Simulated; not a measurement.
# Sc4Rh4, PBE: a self-consistent calculation at fixed positions

Program: an electronic-structure code (development build), plane waves with its own PAW datasets. The cell is strained, with displaced atoms. It was generated, and needn't be a real material.

## Input

Lengths are in Å, energies in eV and positions fractional. Keys for the starting density, mixing and convergence are left out.

```yaml
crystal:
  lattice:
    - [6.418367, 0.00127, 0.008598]
    - [0.00127, 6.438879, 0.002322]
    - [0.004299, 0.001161, 3.21957]
  atoms:
    - { symbol: Sc, position: [0.2312, 0.223748, 0.486606] }
    - { symbol: Sc, position: [0.251267, 0.765132, 0.50766] }
    - { symbol: Sc, position: [0.745097, 0.240333, 0.496979] }
    - { symbol: Sc, position: [0.754437, 0.720612, 0.472213] }
    - { symbol: Rh, position: [0.99401, 0.017805, 0.96839] }
    - { symbol: Rh, position: [0.991621, 0.501814, 0.014902] }
    - { symbol: Rh, position: [0.48816, 0.999835, 0.934535] }
    - { symbol: Rh, position: [0.484219, 0.489671, 0.033682] }
kpoints:
  mp_grid: { grid: [3, 3, 6], shift: [0.5, 0.5, 0.5] }
magnetization:
  spin_polarized: false
scf:
  occupations: { method: fermi_dirac, width: 0.1036 }
  lower_state_search: "off"
hamiltonian:
  pseudopotentials: { kind: paw }
  xc: pbe
basis:
  ecutwfc: 420
```

## Result

- Free energy: -34162.4174 eV per cell, -4270.3022 eV per atom (its zero depends on the PAW datasets)
- Energy extrapolated to zero smearing: -34162.3929 eV per cell
- Valence electrons: 112
- k-points at the start of the run: 27
- Spin: not polarised

Electrons near each atom are the smooth valence density's integral over a sphere (radii in Å: Sc 1.40, Rh 1.40). The spheres may overlap, only waves up to 11 Å⁻¹ are summed, and the values aren't ionic charges.

| Atom | Electrons |
|---|---|
| Sc 1 | 9.88 |
| Sc 2 | 9.77 |
| Sc 3 | 9.80 |
| Sc 4 | 9.75 |
| Rh 5 | 16.39 |
| Rh 6 | 16.32 |
| Rh 7 | 16.35 |
| Rh 8 | 16.26 |

Long-wave Fourier components of the smooth valence density, as the integral over the cell of the density times exp(-iG·r), in electrons:

| h k l | d, Å | Re | Im |
|---|---|---|---|
| 0 1 0 | 6.439 | 1.20 | -2.58 |
| 1 0 0 | 6.418 | 1.08 | -1.22 |
| 1 1 0 | 4.547 | 0.18 | -4.16 |
| 1 -1 0 | 4.545 | -0.25 | -2.02 |
| 0 0 1 | 3.220 | 17.3 | 1.81 |
| 0 2 0 | 3.219 | 19.2 | -5.49 |
| 2 0 0 | 3.209 | 18.4 | 4.49 |
| 1 0 1 | 2.881 | 1.31 | -1.73 |
| 0 1 1 | 2.881 | -1.45 | 8.00 |
| 0 1 -1 | 2.879 | -1.89 | -11.0 |
| 1 2 0 | 2.878 | 1.63 | -5.08 |
| 1 -2 0 | 2.877 | -3.08 | 3.34 |
| 1 0 -1 | 2.875 | -0.75 | 0.25 |
| 2 1 0 | 2.873 | -2.72 | -2.92 |

This state isn't known to be the ground state.
